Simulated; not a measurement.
# MgPbPt, a composed functional: a self-consistent calculation at fixed positions

Program: an electronic-structure code (development build), plane waves with its own PAW datasets. The cell is a known structure type with other elements put in, then strained and with its atoms displaced. It was generated, and needn't be a real material.

## Input

Lengths are in Å, energies in eV and positions fractional. Keys for the starting density, mixing and convergence are left out.

```yaml
crystal:
  lattice:
    - [-0.02307, 3.188125, 3.175125]
    - [3.139075, -0.016397, 3.168452]
    - [3.139991, 3.182368, -0.017314]
  atoms:
    - { symbol: Mg, position: [0.507564, 0.572054, 0.481655] }
    - { symbol: Pb, position: [0.032102, 0.992221, 0.00478] }
    - { symbol: Pt, position: [0.243188, 0.279229, 0.210825] }
kpoints:
  mp_grid: { grid: [5, 5, 5], shift: [0.5, 0.0, 0.0] }
magnetization:
  spin_polarized: false
scf:
  occupations: { method: fermi_dirac }
  lower_state_search: "off"
hamiltonian:
  pseudopotentials: { kind: paw }
  xc: { exchange: b88, correlation: lyp }
basis:
  ecutwfc: 420
```

## Result

- Free energy: -26411.6084 eV per cell, -8803.8695 eV per atom (its zero depends on the PAW datasets)
- Energy extrapolated to zero smearing: -26411.5851 eV per cell
- Valence electrons: 42
- k-points at the start of the run: 63
- Spin: not polarised

Electrons near each atom are the smooth valence density's integral over a sphere (radii in Å: Mg 1.40, Pb 1.40, Pt 1.40). The spheres may overlap, only waves up to 11 Å⁻¹ are summed, and the values aren't ionic charges.

| Atom | Electrons |
|---|---|
| Mg 1 | 9.10 |
| Pb 2 | 12.27 |
| Pt 3 | 17.23 |

Long-wave Fourier components of the smooth valence density, as its integral over the cell times exp(-iG·r), in electrons:

| h k l | d, Å | Re | Im |
|---|---|---|---|
| 1 0 0 | 3.680 | 1.69 | -14.3 |
| 0 0 1 | 3.671 | 4.46 | -13.6 |
| 0 1 0 | 3.669 | -0.28 | -8.79 |
| 1 1 1 | 3.644 | 0.29 | 14.0 |
| 1 0 1 | 3.193 | 3.98 | -4.62 |
| 1 1 0 | 3.180 | 2.84 | -3.09 |
| 0 1 1 | 3.151 | 3.32 | -2.99 |
| 0 1 -1 | 2.257 | 17.3 | -6.11 |
| 1 -1 0 | 2.251 | 18.1 | 2.87 |
| 2 1 1 | 2.250 | 18.0 | -3.39 |
| 1 0 -1 | 2.247 | 18.7 | -3.43 |
| 1 1 2 | 2.235 | 18.1 | -0.10 |
| 1 2 1 | 2.230 | 16.7 | -5.83 |
| 1 -1 1 | 1.927 | 1.67 | -9.12 |

This state isn't known to be the ground state.
